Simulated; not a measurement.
# NSeH3, revPBE: a self-consistent calculation at fixed positions

Program: an electronic-structure code (development build), plane waves with its own PAW datasets. The system is an isolated atom, molecule or cluster in a periodic box.

## Input

Lengths are in Å, energies in eV and positions fractional. Keys for the starting density, mixing and convergence are left out.

```yaml
crystal:
  lattice:
    - [9.577293, 0.0, 0.0]
    - [0.0, 10.892602, 0.0]
    - [0.0, 0.0, 10.037406]
  atoms:
    - { symbol: "N", position: [0.569342257, 0.551895671, 0.483143201] }
    - { symbol: Se, position: [0.421919077, 0.497651595, 0.597421617] }
    - { symbol: H, position: [0.578080923, 0.62902869, 0.499988826] }
    - { symbol: H, position: [0.537071515, 0.543364976, 0.402578383] }
    - { symbol: H, position: [0.446834687, 0.37097131, 0.594723835] }
kpoints:
  mp_grid: { grid: [1, 1, 1], shift: [0.0, 0.0, 0.0] }
magnetization:
  spin_polarized: false
scf:
  occupations: { method: cold, width: 0.0135 }
  lower_state_search: "off"
hamiltonian:
  pseudopotentials: { kind: paw }
  xc: revpbe
basis:
  ecutwfc: 420
```

## Result

- Free energy: -5904.7726 eV per cell, -1180.9545 eV per atom (its zero depends on the PAW datasets)
- Energy extrapolated to zero smearing: -5904.7726 eV per cell
- Valence electrons: 24
- k-points at the start of the run: 1
- Spin: not polarised

Electrons near each atom are the smooth valence density's integral over a sphere (radii in Å: N 1.02, Se 1.40, H 0.66). The spheres may overlap, only waves up to 11 Å⁻¹ are summed, and the values aren't ionic charges.

| Atom | Electrons |
|---|---|
| N 1 | 5.59 |
| Se 2 | 15.35 |
| H 3 | 1.32 |
| H 4 | 1.30 |
| H 5 | 0.77 |

Long-wave Fourier components of the smooth valence density, as its integral over the cell times exp(-iG·r), in electrons:

| h k l | d, Å | Re | Im |
|---|---|---|---|
| 0 1 0 | 10.893 | -22.4 | 1.54 |
| 0 0 1 | 10.037 | -19.9 | 8.34 |
| 1 0 0 | 9.577 | -20.4 | -4.77 |
| 0 1 1 | 7.381 | 19.3 | -9.55 |
| 0 1 -1 | 7.381 | 17.8 | 6.40 |
| 1 1 0 | 7.192 | 17.8 | 3.43 |
| 1 -1 0 | 7.192 | 20.3 | 6.05 |
| 1 0 1 | 6.929 | 21.3 | -3.71 |
| 1 0 -1 | 6.929 | 12.5 | 10.4 |
| 1 1 1 | 5.846 | -19.5 | 4.67 |
| 1 1 -1 | 5.846 | -9.69 | -8.71 |
| 1 -1 1 | 5.846 | -20.5 | 2.06 |
| 1 -1 -1 | 5.846 | -13.4 | -11.5 |
| 0 2 0 | 5.446 | 18.4 | -2.70 |

This state isn't known to be the ground state.
